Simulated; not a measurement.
# NbN, PBE: a self-consistent calculation at fixed positions

Program: an electronic-structure code (development build), plane waves with its own PAW datasets. The cell matches entry 1539407 of the Crystallography Open Database, at 1.024 times its volume per atom.

## Input

Lengths are in Å, energies in eV and positions fractional. Keys for the starting density, mixing and convergence are left out.

```yaml
crystal:
  lattice:
    - [0.0, 2.20863377, 2.20863377]
    - [2.20863377, 0.0, 2.20863377]
    - [2.20863377, 2.20863377, 0.0]
  atoms:
    - { symbol: Nb, position: [0.5, 0.5, 0.5] }
    - { symbol: "N", position: [0.0, 0.0, 0.0] }
kpoints:
  mp_grid: { grid: [7, 7, 7], shift: [0.0, 0.0, 0.0] }
magnetization:
  spin_polarized: false
scf:
  occupations: { method: gaussian, width: 0.0883 }
  lower_state_search: "off"
hamiltonian:
  pseudopotentials: { kind: paw }
  xc: pbe
basis:
  ecutwfc: 420
```

## Result

- Free energy: -4938.2242 eV per cell, -2469.1121 eV per atom (its zero depends on the PAW datasets)
- Energy extrapolated to zero smearing: -4938.2213 eV per cell
- Valence electrons: 18
- k-points at the start of the run: 20
- Spin: not polarised

Electrons near each atom are the smooth valence density's integral over a sphere (radii in Å: Nb 1.40, N 1.02). The spheres may overlap, only waves up to 11 Å⁻¹ are summed, and the values aren't ionic charges.

| Atom | Electrons |
|---|---|
| Nb 1 | 11.71 |
| N 2 | 5.07 |

Long-wave Fourier components of the smooth valence density, as its integral over the cell times exp(-iG·r), in electrons:

| h k l | d, Å | Re | Im |
|---|---|---|---|
| 0 0 1 | 2.550 | -2.61 | 0.00 |
| 0 1 0 | 2.550 | -2.61 | 0.00 |
| 1 0 0 | 2.550 | -2.61 | 0.00 |
| 1 1 1 | 2.550 | -2.61 | 0.00 |
| 0 1 1 | 2.209 | 6.87 | 0.00 |
| 1 0 1 | 2.209 | 6.87 | 0.00 |
| 1 1 0 | 2.209 | 6.87 | 0.00 |
| 1 2 1 | 1.562 | 3.21 | 0.00 |
| 1 -1 0 | 1.562 | 3.21 | 0.00 |
| 2 1 1 | 1.562 | 3.21 | 0.00 |
| 0 1 -1 | 1.562 | 3.21 | 0.00 |
| 1 0 -1 | 1.562 | 3.21 | 0.00 |
| 1 1 2 | 1.562 | 3.21 | 0.00 |
| 0 1 2 | 1.332 | -0.44 | 0.00 |

This state isn't known to be the ground state.
